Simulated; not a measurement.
# N2Zn2Li2TaSe2Bi, BLYP: a self-consistent calculation at fixed positions

Program: an electronic-structure code (development build), plane waves with its own PAW datasets. The cell is a stack of two films. It was generated, and needn't be a real material.

## Input

Lengths are in Å, energies in eV and positions fractional. Keys for the starting density, mixing and convergence are left out.

```yaml
crystal:
  lattice:
    - [3.374588, -0.009434, -0.004235]
    - [-1.695464, 2.934974, 0.011216]
    - [-0.019082, 0.04734, 15.275796]
  atoms:
    - { symbol: "N", position: [0.875432, 0.806787, 0.091218] }
    - { symbol: "N", position: [0.280152, 0.517221, 0.272096] }
    - { symbol: Zn, position: [0.595025, 0.156618, 0.041045] }
    - { symbol: Zn, position: [0.897322, 0.80128, 0.227308] }
    - { symbol: Li, position: [0.256821, 0.485106, 0.132147] }
    - { symbol: Li, position: [0.588754, 0.169427, 0.3148] }
    - { symbol: Ta, position: [0.34382, 0.619601, 0.784281] }
    - { symbol: Se, position: [0.016649, 0.951327, 0.680575] }
    - { symbol: Se, position: [0.070352, 0.987171, 0.900378] }
    - { symbol: Bi, position: [0.026576, 0.936065, 0.48587] }
kpoints:
  mp_grid: { grid: [6, 6, 2], shift: [0.0, 0.0, 0.5] }
magnetization:
  spin_polarized: false
scf:
  occupations: { method: fermi_dirac, width: 0.1345 }
  lower_state_search: "off"
hamiltonian:
  pseudopotentials: { kind: paw }
  xc: blyp
basis:
  ecutwfc: 420
```

## Result

- Free energy: -41181.4491 eV per cell, -4118.1449 eV per atom (its zero depends on the PAW datasets)
- Energy extrapolated to zero smearing: -41181.3567 eV per cell
- Valence electrons: 100
- k-points at the start of the run: 36
- Spin: not polarised

Electrons near each atom are the smooth valence density's integral over a sphere (radii in Å: N 1.02, Zn 1.40, Li 1.40, Ta 1.40, Se 1.40, Bi 1.40). The spheres may overlap, only waves up to 11 Å⁻¹ are summed, and the values aren't ionic charges.

| Atom | Electrons |
|---|---|
| N 1 | 4.89 |
| N 2 | 4.85 |
| Zn 3 | 11.54 |
| Zn 4 | 11.92 |
| Li 5 | 3.93 |
| Li 6 | 3.49 |
| Ta 7 | 11.41 |
| Se 8 | 15.36 |
| Se 9 | 15.26 |
| Bi 10 | 12.80 |

Long-wave Fourier components of the smooth valence density, as its integral over the cell times exp(-iG·r), in electrons:

| h k l | d, Å | Re | Im |
|---|---|---|---|
| 0 0 1 | 15.275 | 11.7 | 7.37 |
| 0 0 2 | 7.638 | -8.05 | -2.53 |
| 0 0 3 | 5.092 | -3.50 | -0.23 |
| 0 0 4 | 3.819 | 13.8 | 6.74 |
| 0 0 5 | 3.055 | -22.2 | -22.4 |
| 1 -1 0 | 2.931 | 25.8 | -12.3 |
| 0 1 0 | 2.930 | 27.4 | 14.2 |
| 1 0 0 | 2.917 | 24.2 | -4.50 |
| 1 -1 -1 | 2.882 | -4.48 | -8.17 |
| 0 1 1 | 2.881 | 0.32 | 4.77 |
| 1 -1 1 | 2.876 | -7.89 | 6.26 |
| 0 1 -1 | 2.874 | 1.94 | -14.9 |
| 1 0 1 | 2.866 | 4.46 | 10.1 |
| 1 0 -1 | 2.865 | -19.9 | -4.24 |

This state isn't known to be the ground state.
